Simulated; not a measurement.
# Cu2Mo2O8, PBE +U: a self-consistent calculation at fixed positions

Program: an electronic-structure code (development build), plane waves with its own PAW datasets. The cell is a known structure type with other elements put in, at an estimated volume. It was generated, and needn't be a real material.

## Input

Lengths are in Å, energies in eV and positions fractional. Keys for the starting density, mixing and convergence are left out.

```yaml
crystal:
  lattice:
    - [4.69655319, 0.0, 0.0]
    - [0.0, 5.66267198, 0.0]
    - [0.0, 0.0, 4.91698272]
  atoms:
    - { symbol: Cu, position: [0.5, 0.6744, 0.25] }
    - { symbol: Cu, position: [0.5, 0.3256, 0.75] }
    - { symbol: Mo, position: [0.0, 0.1799, 0.25] }
    - { symbol: Mo, position: [0.0, 0.8201, 0.75] }
    - { symbol: O, position: [0.2159, 0.105, 0.566] }
    - { symbol: O, position: [0.7841, 0.105, 0.934] }
    - { symbol: O, position: [0.7841, 0.895, 0.434] }
    - { symbol: O, position: [0.2159, 0.895, 0.066] }
    - { symbol: O, position: [0.2538, 0.3744, 0.1096] }
    - { symbol: O, position: [0.7462, 0.3744, 0.3904] }
    - { symbol: O, position: [0.7462, 0.6256, 0.8904] }
    - { symbol: O, position: [0.2538, 0.6256, 0.6096] }
kpoints:
  mp_grid: { grid: [4, 3, 4], shift: [0.0, 0.5, 0.5] }
magnetization:
  spin_polarized: true
scf:
  occupations: { method: cold, width: 0.1458 }
hamiltonian:
  pseudopotentials: { kind: paw }
  xc: pbe
  hubbard:
    projectors: all-electron-ortho-atomic
    sites:
      - { species: Cu, l: d, u_eff: 2.24 }
      - { species: Mo, l: d, u_eff: 1.88 }
total_charge: 2
basis:
  ecutwfc: 420
```

## Result

- Free energy: -27711.6793 eV per cell, -2309.3066 eV per atom (its zero depends on the PAW datasets)
- Energy extrapolated to zero smearing: -27711.6926 eV per cell
- Valence electrons: 112
- k-points at the start of the run: 24 (the crystal's symmetry wasn't imposed)
- Spin: collinear
- Total spin moment of the cell: about 0.0 μB

Electrons near each atom are the smooth valence density's integral over a sphere (radii in Å: Cu 1.40, Mo 1.40, O 0.95). The spheres may overlap, only waves up to 11 Å⁻¹ are summed, and the values aren't ionic charges. The spin moments are the program's own, from other spheres that don't overlap.

| Atom | Electrons | Spin moment, μB |
|---|---|---|
| Cu 1 | 18.26 | -0.85 |
| Cu 2 | 18.26 | 0.85 |
| Mo 3 | 13.86 | -0.01 |
| Mo 4 | 13.86 | 0.01 |
| O 5 | 5.66 | 0.14 |
| O 6 | 5.66 | 0.14 |
| O 7 | 5.66 | -0.14 |
| O 8 | 5.66 | -0.14 |
| O 9 | 5.66 | 0.04 |
| O 10 | 5.66 | 0.04 |
| O 11 | 5.66 | -0.04 |
| O 12 | 5.66 | -0.04 |

Long-wave Fourier components of the smooth valence density, as its integral over the cell times exp(-iG·r), in electrons:

| h k l | d, Å | Re | Im |
|---|---|---|---|
| 0 1 0 | 5.663 | -4.19 | 0.00 |
| 1 0 0 | 4.697 | -8.44 | 0.00 |
| 0 1 1 | 3.713 | 7.43 | 0.00 |
| 0 1 -1 | 3.713 | -7.43 | 0.00 |
| 1 1 0 | 3.615 | 25.0 | 0.00 |
| 1 -1 0 | 3.615 | 25.0 | 0.00 |
| 1 1 1 | 2.913 | -37.0 | 0.00 |
| 1 1 -1 | 2.913 | 37.0 | 0.00 |
| 1 -1 1 | 2.913 | 37.0 | 0.00 |
| 1 -1 -1 | 2.913 | -37.0 | 0.00 |
| 0 2 0 | 2.831 | -21.1 | 0.00 |
| 0 0 2 | 2.458 | -24.7 | 0.00 |
| 0 2 1 | 2.454 | -14.8 | 0.00 |
| 0 2 -1 | 2.454 | 14.8 | 0.00 |

This state isn't known to be the ground state.
